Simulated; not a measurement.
# SnHfPd2, PBE: a self-consistent calculation at fixed positions

Program: an electronic-structure code (development build), plane waves with its own PAW datasets. The cell is a known structure type with other elements put in, at an estimated volume. It was generated, and needn't be a real material.

## Input

Lengths are in Å, energies in eV and positions fractional. Keys for the starting density, mixing and convergence are left out.

```yaml
crystal:
  lattice:
    - [0.0, 3.330571, 3.330571]
    - [3.330571, 0.0, 3.330571]
    - [3.330571, 3.330571, 0.0]
  atoms:
    - { symbol: Sn, position: [0.5, 0.5, 0.5] }
    - { symbol: Hf, position: [0.0, 0.0, 0.0] }
    - { symbol: Pd, position: [0.25, 0.25, 0.25] }
    - { symbol: Pd, position: [0.75, 0.75, 0.75] }
kpoints:
  mp_grid: { grid: [5, 5, 5], shift: [0.0, 0.0, 0.0] }
magnetization:
  spin_polarized: false
scf:
  occupations: { method: fermi_dirac }
  lower_state_search: "off"
hamiltonian:
  pseudopotentials: { kind: paw }
  xc: pbe
basis:
  ecutwfc: 420
```

## Result

- Free energy: -35694.0379 eV per cell, -8923.5095 eV per atom (its zero depends on the PAW datasets)
- Energy extrapolated to zero smearing: -35694.0161 eV per cell
- Valence electrons: 76
- k-points at the start of the run: 10
- Spin: not polarised

Electrons near each atom are the smooth valence density's integral over a sphere (radii in Å: Sn 1.40, Hf 1.40, Pd 1.40). The spheres may overlap, only waves up to 11 Å⁻¹ are summed, and the values aren't ionic charges.

| Atom | Electrons |
|---|---|
| Sn 1 | 12.32 |
| Hf 2 | 23.85 |
| Pd 3 | 17.38 |
| Pd 4 | 17.38 |

Long-wave Fourier components of the smooth valence density, as its integral over the cell times exp(-iG·r), in electrons:

| h k l | d, Å | Re | Im |
|---|---|---|---|
| 1 1 1 | 3.846 | 10.1 | 0.00 |
| 0 0 1 | 3.846 | 10.1 | 0.00 |
| 0 1 0 | 3.846 | 10.1 | 0.00 |
| 1 0 0 | 3.846 | 10.1 | 0.00 |
| 0 1 1 | 3.331 | 2.12 | 0.00 |
| 1 0 1 | 3.331 | 2.12 | 0.00 |
| 1 1 0 | 3.331 | 2.12 | 0.00 |
| 1 1 2 | 2.355 | 39.1 | 0.00 |
| 1 -1 0 | 2.355 | 39.1 | 0.00 |
| 0 1 -1 | 2.355 | 39.1 | 0.00 |
| 1 0 -1 | 2.355 | 39.1 | 0.00 |
| 1 2 1 | 2.355 | 39.1 | 0.00 |
| 2 1 1 | 2.355 | 39.1 | 0.00 |
| 1 2 2 | 2.008 | 6.94 | 0.00 |

This state isn't known to be the ground state.
